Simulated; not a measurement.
# Ru2Si2Ce, r2SCAN +U: a self-consistent calculation at fixed positions

Program: an electronic-structure code (development build), plane waves with its own PAW datasets. The cell matches entry 1527725 of the Crystallography Open Database, at 0.997 times its volume per atom.

## Input

Lengths are in Å, energies in eV and positions fractional. Keys for the starting density, mixing and convergence are left out.

```yaml
crystal:
  lattice:
    - [-2.0900829, 2.0900829, 4.89134336]
    - [2.0900829, -2.0900829, 4.89134336]
    - [2.0900829, 2.0900829, -4.89134336]
  atoms:
    - { symbol: Ru, position: [0.75, 0.25, 0.5], spin: 2.0 }
    - { symbol: Ru, position: [0.25, 0.75, 0.5], spin: 2.0 }
    - { symbol: Si, position: [0.3684, 0.3684, 0.0] }
    - { symbol: Si, position: [0.6316, 0.6316, 0.0] }
    - { symbol: Ce, position: [0.0, 0.0, 0.0], spin: 1.0 }
kpoints:
  mp_grid: { grid: [5, 5, 6], shift: [0.5, 0.5, 0.5] }
magnetization:
  spin_polarized: true
scf:
  occupations: { method: gaussian, width: 0.0214 }
hamiltonian:
  pseudopotentials: { kind: paw }
  xc: r2scan
  hubbard:
    projectors: all-electron-ortho-atomic
    sites: [{ species: Ce, l: f, u_eff: 4.23 }]
basis:
  ecutwfc: 500
```

## Result

- Free energy: -19653.3939 eV per cell, -3930.6788 eV per atom (its zero depends on the PAW datasets)
- Energy extrapolated to zero smearing: -19653.3935 eV per cell
- Valence electrons: 52
- k-points at the start of the run: 75 (the crystal's symmetry wasn't imposed)
- Spin: collinear
- Total spin moment of the cell: about 1.0 μB

Electrons near each atom are the smooth valence density's integral over a sphere (radii in Å: Ru 1.40, Si 1.40, Ce 1.40). The spheres may overlap, only waves up to 11 Å⁻¹ are summed, and the values aren't ionic charges. The spin moments are the program's own, from other spheres that don't overlap.

| Atom | Electrons | Spin moment, μB |
|---|---|---|
| Ru 1 | 15.49 | -0.02 |
| Ru 2 | 15.49 | -0.02 |
| Si 3 | 3.95 | 0.00 |
| Si 4 | 3.95 | 0.00 |
| Ce 5 | 9.33 | 1.00 |

Eigenvalues of the Hubbard occupation matrices (spin up; spin down):

- Ce 5 4f: 0.01 0.01 0.01 0.01 0.01 0.01 0.98; 0.01 0.01 0.01 0.01 0.01 0.01 0.01

Long-wave Fourier components of the smooth valence density, as its integral over the cell times exp(-iG·r), in electrons:

| h k l | d, Å | Re | Im |
|---|---|---|---|
| 1 1 -1 | 4.891 | -18.7 | 0.00 |
| 0 1 0 | 3.844 | 3.93 | 0.00 |
| 0 1 -1 | 3.844 | 3.94 | 0.00 |
| 1 0 0 | 3.844 | 3.94 | 0.00 |
| 1 0 -1 | 3.844 | 3.93 | 0.00 |
| 0 0 1 | 2.956 | -12.6 | 0.00 |
| 1 -1 0 | 2.956 | -12.6 | 0.00 |
| 1 2 -2 | 2.571 | 4.39 | 0.00 |
| 1 2 -1 | 2.571 | 4.37 | 0.00 |
| 2 1 -1 | 2.571 | 4.39 | 0.00 |
| 2 1 -2 | 2.571 | 4.37 | 0.00 |
| 0 2 -1 | 2.530 | 19.3 | 0.00 |
| 1 1 0 | 2.530 | 19.3 | 0.00 |
| 1 1 -2 | 2.530 | 19.3 | 0.00 |

This state isn't known to be the ground state. An open f shell has many self-consistent states, and a run often ends in a higher one.
